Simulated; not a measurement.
# Tm2Cu4Te6, PBE: a self-consistent calculation at fixed positions

Program: an electronic-structure code (development build), plane waves with its own PAW datasets. The cell is a known structure type with other elements put in, then strained and with its atoms displaced. It was generated, and needn't be a real material.

## Input

Lengths are in Å, energies in eV and positions fractional. Keys for the starting density, mixing and convergence are left out.

```yaml
crystal:
  lattice:
    - [-0.039535, 4.200519, -0.022275]
    - [10.387209, -2.198756, 0.136645]
    - [0.66821, 0.032313, -7.550948]
  atoms:
    - { symbol: Tm, position: [0.360524, 0.731314, 0.078374] }
    - { symbol: Tm, position: [0.640705, 0.302023, 0.910492] }
    - { symbol: Cu, position: [0.264304, 0.553736, 0.419626] }
    - { symbol: Cu, position: [0.653775, 0.414119, 0.52748] }
    - { symbol: Te, position: [0.283265, 0.493972, 0.785681] }
    - { symbol: Te, position: [0.758135, 0.527916, 0.215659] }
    - { symbol: Cu, position: [0.002586, 0.082415, 0.83552] }
    - { symbol: Cu, position: [0.987236, 0.890065, 0.128425] }
    - { symbol: Te, position: [0.398249, 0.85253, 0.371826] }
    - { symbol: Te, position: [0.484883, 0.141423, 0.65491] }
    - { symbol: Te, position: [0.043086, 0.184318, 0.151816] }
    - { symbol: Te, position: [0.869027, 0.813186, 0.834495] }
kpoints:
  mp_grid: { grid: [5, 2, 3], shift: [0.0, 0.5, 0.5] }
magnetization:
  spin_polarized: false
scf:
  occupations: { method: fermi_dirac }
  lower_state_search: "off"
hamiltonian:
  pseudopotentials: { kind: paw }
  xc: pbe
basis:
  ecutwfc: 420
```

## Result

- Free energy: -94206.4687 eV per cell, -7850.5391 eV per atom (its zero depends on the PAW datasets)
- Energy extrapolated to zero smearing: -94206.0103 eV per cell
- Valence electrons: 218
- k-points at the start of the run: 15
- Spin: not polarised

Electrons near each atom are the smooth valence density's integral over a sphere (radii in Å: Tm 1.40, Cu 1.40, Te 1.40). The spheres may overlap, only waves up to 11 Å⁻¹ are summed, and the values aren't ionic charges.

| Atom | Electrons |
|---|---|
| Tm 1 | 21.13 |
| Tm 2 | 21.04 |
| Cu 3 | 18.41 |
| Cu 4 | 18.35 |
| Te 5 | 14.12 |
| Te 6 | 14.22 |
| Cu 7 | 18.55 |
| Cu 8 | 18.59 |
| Te 9 | 14.15 |
| Te 10 | 14.19 |
| Te 11 | 14.11 |
| Te 12 | 14.23 |

Long-wave Fourier components of the smooth valence density, as its integral over the cell times exp(-iG·r), in electrons:

| h k l | d, Å | Re | Im |
|---|---|---|---|
| 0 1 0 | 10.337 | -12.1 | 2.79 |
| 0 0 1 | 7.558 | 28.7 | 0.29 |
| 0 1 1 | 6.336 | 67.0 | 14.1 |
| 0 1 -1 | 5.891 | -9.80 | -0.97 |
| 0 2 0 | 5.168 | -0.50 | 9.89 |
| 0 2 1 | 4.426 | -34.7 | 2.86 |
| 1 -1 0 | 4.132 | 7.42 | -5.90 |
| 0 2 -1 | 4.122 | -47.4 | 0.37 |
| 1 0 0 | 4.100 | -5.18 | -4.15 |
| 0 0 2 | 3.779 | -1.48 | 7.55 |
| 1 0 1 | 3.642 | 17.1 | 1.85 |
| 0 1 2 | 3.640 | -12.5 | -11.3 |
| 1 -1 -1 | 3.633 | 10.7 | -8.02 |
| 1 -2 0 | 3.618 | 47.5 | 4.12 |

This state isn't known to be the ground state.
